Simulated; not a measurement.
# HHgN2, PBE with spin-orbit coupling: a self-consistent calculation at fixed positions

Program: an electronic-structure code (development build), plane waves with its own PAW datasets. The cell is a known structure type with other elements put in, then strained and with its atoms displaced. It was generated, and needn't be a real material.

## Input

Lengths are in Å, energies in eV and positions fractional. Keys for the starting density, mixing and convergence are left out.

```yaml
crystal:
  lattice:
    - [2.558241, 1.561325, -0.075988]
    - [2.566413, -1.57537, -0.120704]
    - [0.306362, -0.076404, -5.2926]
  atoms:
    - { symbol: H, position: [0.009493, 0.000701, 0.988854] }
    - { symbol: Hg, position: [0.518181, 0.52671, 0.498491] }
    - { symbol: "N", position: [0.353804, 0.311392, 0.203441] }
    - { symbol: "N", position: [0.680451, 0.655086, 0.797485] }
kpoints:
  mp_grid: { grid: [7, 7, 4], shift: [0.0, 0.5, 0.5] }
magnetization:
  noncollinear: true
  spin_orbit: true
scf:
  occupations: { method: fermi_dirac }
hamiltonian:
  pseudopotentials: { kind: paw_fr }
  xc: pbe
basis:
  ecutwfc: 420
```

## Result

- Free energy: -14627.5403 eV per cell, -3656.8851 eV per atom (its zero depends on the PAW datasets)
- Energy extrapolated to zero smearing: -14627.4851 eV per cell
- Valence electrons: 31
- k-points at the start of the run: 98
- Spin: spinor wavefunctions, with every site's spin moment under 0.01 μB

Electrons near each atom are the smooth valence density's integral over a sphere (radii in Å: H 0.66, Hg 1.40, N 1.02). The spheres may overlap, only waves up to 11 Å⁻¹ are summed, and the values aren't ionic charges.

| Atom | Electrons |
|---|---|
| H 1 | 0.37 |
| Hg 2 | 19.33 |
| N 3 | 4.53 |
| N 4 | 4.66 |

Long-wave Fourier components of the smooth valence density, as its integral over the cell times exp(-iG·r), in electrons:

| h k l | d, Å | Re | Im |
|---|---|---|---|
| 0 0 1 | 5.275 | -13.4 | -0.11 |
| 0 1 0 | 2.676 | -13.3 | 1.57 |
| 1 0 0 | 2.668 | -13.6 | 1.58 |
| 0 0 2 | 2.638 | 6.65 | 0.31 |
| 1 1 0 | 2.552 | 7.68 | -3.00 |
| 0 1 1 | 2.461 | 5.27 | -2.13 |
| 1 0 1 | 2.406 | 5.28 | -0.48 |
| 1 1 1 | 2.389 | -5.78 | 2.62 |
| 1 0 -1 | 2.356 | 13.4 | -1.59 |
| 0 1 -1 | 2.318 | 13.2 | -1.32 |
| 1 1 -1 | 2.216 | -12.8 | 2.52 |
| 0 1 2 | 1.952 | -7.53 | 1.09 |
| 1 1 2 | 1.929 | 10.5 | -1.91 |
| 1 0 2 | 1.901 | -7.05 | 0.74 |

A later search on this cell and these settings reached a state 23 meV per atom lower, so the state above isn't the ground state.
